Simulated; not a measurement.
# NiRh2S4, r2SCAN: a self-consistent calculation at fixed positions

Program: an electronic-structure code (development build), plane waves with its own PAW datasets. The cell is a known structure type with other elements put in, then strained and with its atoms displaced. It was generated, and needn't be a real material.

## Input

Lengths are in Å, energies in eV and positions fractional. Keys for the starting density, mixing and convergence are left out.

```yaml
crystal:
  lattice:
    - [0.001683, 3.568275, -0.001726]
    - [6.157683, 0.002897, -0.00049]
    - [-2.869854, 1.785349, -5.306106]
  atoms:
    - { symbol: Ni, position: [0.960327, 0.991133, 0.014831] }
    - { symbol: Rh, position: [0.214702, 0.702848, 0.485627] }
    - { symbol: Rh, position: [0.68567, 0.336331, 0.550477] }
    - { symbol: S, position: [0.307631, 0.003049, 0.299962] }
    - { symbol: S, position: [0.615879, 0.005468, 0.72795] }
    - { symbol: S, position: [0.899672, 0.457433, 0.234081] }
    - { symbol: S, position: [0.111439, 0.542811, 0.769838] }
kpoints:
  mp_grid: { grid: [5, 4, 4], shift: [0.5, 0.5, 0.5] }
magnetization:
  spin_polarized: true
scf:
  occupations: { method: methfessel_paxton, width: 0.0551 }
hamiltonian:
  pseudopotentials: { kind: paw }
  xc: r2scan
total_charge: -1
basis:
  ecutwfc: 500
```

## Result

- Free energy: -22289.8606 eV per cell, -3184.2658 eV per atom (its zero depends on the PAW datasets)
- Energy extrapolated to zero smearing: -22289.8608 eV per cell
- Valence electrons: 77
- k-points at the start of the run: 40
- Spin: collinear
- Total spin moment of the cell: about 0.9 μB

Electrons near each atom are the smooth valence density's integral over a sphere (radii in Å: Ni 1.38, Rh 1.40, S 1.32). The spheres may overlap, only waves up to 11 Å⁻¹ are summed, and the values aren't ionic charges. The spin moments are the program's own, from other spheres that don't overlap.

| Atom | Electrons | Spin moment, μB |
|---|---|---|
| Ni 1 | 17.54 | 0.96 |
| Rh 2 | 16.58 | -0.08 |
| Rh 3 | 16.66 | -0.11 |
| S 4 | 5.42 | 0.04 |
| S 5 | 5.43 | 0.03 |
| S 6 | 5.59 | 0.03 |
| S 7 | 5.78 | 0.02 |

Long-wave Fourier components of the smooth valence density, as its integral over the cell times exp(-iG·r), in electrons:

| h k l | d, Å | Re | Im |
|---|---|---|---|
| 0 1 0 | 5.416 | 4.86 | 2.14 |
| 0 0 1 | 5.306 | -13.0 | 1.84 |
| 0 1 -1 | 5.234 | 21.4 | 2.21 |
| 1 0 1 | 3.383 | 11.7 | 0.84 |
| 1 0 0 | 3.381 | 13.2 | 1.89 |
| 0 1 1 | 3.120 | 23.2 | -3.40 |
| 1 1 0 | 3.088 | 27.2 | 7.52 |
| 1 -1 1 | 3.086 | 27.2 | 7.47 |
| 0 2 -1 | 3.076 | 27.3 | 0.42 |
| 0 1 -2 | 3.016 | 13.5 | 2.65 |
| 0 2 0 | 2.708 | 8.14 | 4.37 |
| 1 1 1 | 2.693 | -10.6 | 1.24 |
| 1 -1 0 | 2.689 | -8.93 | -5.25 |
| 0 0 2 | 2.653 | 22.1 | -5.63 |

This state isn't known to be the ground state.
